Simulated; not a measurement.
# C2SH5F, a composed functional: a self-consistent calculation at fixed positions

Program: an electronic-structure code (development build), plane waves with its own PAW datasets. The system is an isolated atom, molecule or cluster in a periodic box.

## Input

Lengths are in Å, energies in eV and positions fractional. Keys for the starting density, mixing and convergence are left out.

```yaml
crystal:
  lattice:
    - [11.669725, 0.0, 0.0]
    - [0.0, 13.037775, 0.0]
    - [0.0, 0.0, 10.967346]
  atoms:
    - { symbol: C, position: [0.52946199, 0.414352961, 0.52168184] }
    - { symbol: S, position: [0.460714089, 0.494986881, 0.408161573] }
    - { symbol: C, position: [0.45339314, 0.610428535, 0.499062515] }
    - { symbol: H, position: [0.465641976, 0.399801091, 0.589784513] }
    - { symbol: F, position: [0.616404919, 0.462726911, 0.558655245] }
    - { symbol: H, position: [0.551311294, 0.343344573, 0.476380745] }
    - { symbol: H, position: [0.383595081, 0.656655427, 0.47129862] }
    - { symbol: H, position: [0.532803186, 0.654708303, 0.482990207] }
    - { symbol: H, position: [0.443449837, 0.59202719, 0.591838427] }
kpoints:
  mp_grid: { grid: [1, 1, 1], shift: [0.0, 0.0, 0.0] }
magnetization:
  spin_polarized: false
scf:
  occupations: { method: gaussian, width: 0.0203 }
  lower_state_search: "off"
hamiltonian:
  pseudopotentials: { kind: paw }
  xc:
    exchange: { pbe: { weight: 1.0, kappa: 1.182, mu: 0.1328 } }
    correlation: lda
basis:
  ecutwfc: 420
```

## Result

- Free energy: -2296.7497 eV per cell, -255.1944 eV per atom (its zero depends on the PAW datasets)
- Energy extrapolated to zero smearing: -2296.7497 eV per cell
- Valence electrons: 26
- k-points at the start of the run: 1
- Spin: not polarised

Electrons near each atom are the smooth valence density's integral over a sphere (radii in Å: C 1.06, S 1.32, H 0.66, F 0.96). The spheres may overlap, only waves up to 11 Å⁻¹ are summed, and the values aren't ionic charges.

| Atom | Electrons |
|---|---|
| C 1 | 5.27 |
| S 2 | 5.72 |
| C 3 | 4.58 |
| H 4 | 0.92 |
| F 5 | 6.97 |
| H 6 | 0.91 |
| H 7 | 0.92 |
| H 8 | 0.86 |
| H 9 | 0.93 |

Long-wave Fourier components of the smooth valence density, as its integral over the cell times exp(-iG·r), in electrons:

| h k l | d, Å | Re | Im |
|---|---|---|---|
| 0 1 0 | 13.038 | -22.1 | -0.52 |
| 1 0 0 | 11.670 | -22.5 | 2.14 |
| 0 0 1 | 10.967 | -23.2 | 0.41 |
| 1 1 0 | 8.695 | 21.6 | -2.01 |
| 1 -1 0 | 8.695 | 16.3 | -2.69 |
| 0 1 1 | 8.393 | 20.4 | 0.02 |
| 0 1 -1 | 8.393 | 18.7 | 0.70 |
| 1 0 1 | 7.992 | 17.8 | -2.12 |
| 1 0 -1 | 7.992 | 22.3 | -2.16 |
| 1 1 1 | 6.814 | -17.8 | 2.41 |
| 1 1 -1 | 6.814 | -20.8 | 1.79 |
| 1 -1 1 | 6.814 | -11.4 | 2.06 |
| 1 -1 -1 | 6.814 | -17.1 | 3.01 |
| 0 2 0 | 6.519 | 13.1 | 2.10 |

This state isn't known to be the ground state.
